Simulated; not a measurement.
# Ca2W2O8, PBE: a self-consistent calculation at fixed positions

Program: an electronic-structure code (development build), plane waves with its own PAW datasets. The cell matches entry 7219229 of the Crystallography Open Database, at 0.979 times its volume per atom.

## Input

Lengths are in Å, energies in eV and positions fractional. Keys for the starting density, mixing and convergence are left out.

```yaml
crystal:
  lattice:
    - [0.0, 5.207934, 0.0]
    - [5.207934, 0.0, 0.0]
    - [2.603967, 2.603967, -5.650651]
  atoms:
    - { symbol: Ca, position: [0.875, 0.625, 0.75] }
    - { symbol: Ca, position: [0.125, 0.375, 0.25] }
    - { symbol: W, position: [0.375, 0.125, 0.75] }
    - { symbol: W, position: [0.625, 0.875, 0.25] }
    - { symbol: O, position: [0.21999, 0.36066, 0.58272] }
    - { symbol: O, position: [0.86066, 0.19729, 0.08272] }
    - { symbol: O, position: [0.69729, 0.05662, 0.58272] }
    - { symbol: O, position: [0.55662, 0.71999, 0.08272] }
    - { symbol: O, position: [0.78001, 0.63934, 0.41728] }
    - { symbol: O, position: [0.13934, 0.80271, 0.91728] }
    - { symbol: O, position: [0.30271, 0.94338, 0.41728] }
    - { symbol: O, position: [0.44338, 0.28001, 0.91728] }
kpoints:
  mp_grid: { grid: [4, 4, 3], shift: [0.0, 0.0, 0.0] }
magnetization:
  spin_polarized: false
scf:
  occupations: { method: fermi_dirac }
  lower_state_search: "off"
hamiltonian:
  pseudopotentials: { kind: paw }
  xc: pbe
basis:
  ecutwfc: 420
```

## Result

- Free energy: -28954.4856 eV per cell, -2412.8738 eV per atom (its zero depends on the PAW datasets)
- Energy extrapolated to zero smearing: -28954.4856 eV per cell
- Valence electrons: 96
- k-points at the start of the run: 26
- Spin: not polarised

Electrons near each atom are the smooth valence density's integral over a sphere (radii in Å: Ca 1.40, W 1.40, O 0.95). The spheres may overlap, only waves up to 11 Å⁻¹ are summed, and the values aren't ionic charges.

| Atom | Electrons |
|---|---|
| Ca 1 | 8.47 |
| Ca 2 | 8.47 |
| W 3 | 14.44 |
| W 4 | 14.44 |
| O 5 | 5.84 |
| O 6 | 5.84 |
| O 7 | 5.84 |
| O 8 | 5.84 |
| O 9 | 5.84 |
| O 10 | 5.84 |
| O 11 | 5.84 |
| O 12 | 5.84 |

Long-wave Fourier components of the smooth valence density, as its integral over the cell times exp(-iG·r), in electrons:

| h k l | d, Å | Re | Im |
|---|---|---|---|
| 0 1 0 | 4.730 | 8.54 | 0.00 |
| 0 1 1 | 4.730 | 8.54 | 0.00 |
| 1 0 0 | 4.730 | -8.54 | 0.00 |
| 1 0 1 | 4.730 | 8.54 | 0.00 |
| 1 1 0 | 3.085 | -27.0 | 0.00 |
| 1 1 2 | 3.085 | 27.0 | 0.00 |
| 1 -1 1 | 3.085 | 27.0 | 0.00 |
| 1 -1 -1 | 3.085 | -27.0 | 0.00 |
| 0 1 2 | 3.052 | -8.75 | 0.00 |
| 0 1 -1 | 3.052 | -8.75 | 0.00 |
| 1 0 2 | 3.052 | 8.75 | 0.00 |
| 1 0 -1 | 3.052 | -8.75 | 0.00 |
| 0 0 2 | 2.825 | -6.62 | 0.00 |
| 0 2 1 | 2.604 | 0.56 | 0.00 |

This state isn't known to be the ground state.
